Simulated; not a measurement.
# Se6Mo6Ag, a composed functional: a self-consistent calculation at fixed positions

Program: an electronic-structure code (development build), plane waves with its own PAW datasets. The cell is a known structure type with other elements put in, then strained and with its atoms displaced. It was generated, and needn't be a real material.

## Input

Lengths are in Å, energies in eV and positions fractional. Keys for the starting density, mixing and convergence are left out.

```yaml
crystal:
  lattice:
    - [0.048179, 4.360334, 0.027517]
    - [8.362295, -2.088485, -0.125313]
    - [4.32287, -0.001894, -7.803296]
  atoms:
    - { symbol: Se, position: [0.794406, 0.772168, 0.646439] }
    - { symbol: Se, position: [0.146199, 0.259445, 0.360895] }
    - { symbol: Mo, position: [0.669499, 0.386456, 0.686085] }
    - { symbol: Mo, position: [0.196429, 0.559522, 0.307629] }
    - { symbol: Ag, position: [0.948739, 0.980365, 0.001671] }
    - { symbol: Mo, position: [0.812408, 0.701087, 0.350229] }
    - { symbol: Mo, position: [0.113747, 0.305235, 0.598089] }
    - { symbol: Se, position: [0.802611, 0.63453, 0.068031] }
    - { symbol: Se, position: [0.213414, 0.435263, 0.851454] }
    - { symbol: Se, position: [0.620661, 0.119277, 0.740049] }
    - { symbol: Se, position: [0.465357, 0.925688, 0.247275] }
    - { symbol: Mo, position: [0.612027, 0.35373, 0.433383] }
    - { symbol: Mo, position: [0.314013, 0.651064, 0.560095] }
kpoints:
  mp_grid: { grid: [4, 3, 3], shift: [0.0, 0.5, 0.5] }
magnetization:
  spin_polarized: false
scf:
  occupations: { method: fermi_dirac }
  lower_state_search: "off"
hamiltonian:
  pseudopotentials: { kind: paw }
  xc: { exchange: r2scan, correlation: pbesol }
basis:
  ecutwfc: 500
```

## Result

- Free energy: -70363.0014 eV per cell, -5412.5386 eV per atom (its zero depends on the PAW datasets)
- Energy extrapolated to zero smearing: -70362.9374 eV per cell
- Valence electrons: 199
- k-points at the start of the run: 19
- Spin: not polarised

Electrons near each atom are the smooth valence density's integral over a sphere (radii in Å: Se 1.40, Mo 1.40, Ag 1.40). The spheres may overlap, only waves up to 11 Å⁻¹ are summed, and the values aren't ionic charges.

| Atom | Electrons |
|---|---|
| Se 1 | 15.08 |
| Se 2 | 15.76 |
| Mo 3 | 13.49 |
| Mo 4 | 13.25 |
| Ag 5 | 17.98 |
| Mo 6 | 12.92 |
| Mo 7 | 13.63 |
| Se 8 | 15.02 |
| Se 9 | 15.23 |
| Se 10 | 16.01 |
| Se 11 | 15.16 |
| Mo 12 | 13.45 |
| Mo 13 | 12.98 |

Long-wave Fourier components of the smooth valence density, as its integral over the cell times exp(-iG·r), in electrons:

| h k l | d, Å | Re | Im |
|---|---|---|---|
| 0 0 1 | 7.745 | -29.6 | 2.45 |
| 0 1 1 | 7.467 | 50.0 | 9.96 |
| 0 1 0 | 7.280 | -24.8 | 0.64 |
| 0 1 2 | 4.457 | 17.9 | -2.55 |
| 0 1 -1 | 4.338 | 2.43 | 15.8 |
| 1 0 0 | 4.206 | 9.25 | 12.0 |
| 0 2 1 | 4.191 | 39.6 | -10.7 |
| 1 -1 0 | 4.147 | 17.5 | 13.7 |
| 1 0 1 | 3.917 | 2.09 | 5.15 |
| 1 -1 -1 | 3.915 | 14.6 | -5.10 |
| 0 0 2 | 3.872 | -10.9 | 0.50 |
| 0 2 2 | 3.733 | -10.0 | 7.08 |
| 0 2 0 | 3.640 | -6.52 | 6.50 |
| 1 0 -1 | 3.508 | 27.4 | 12.2 |

This state isn't known to be the ground state.
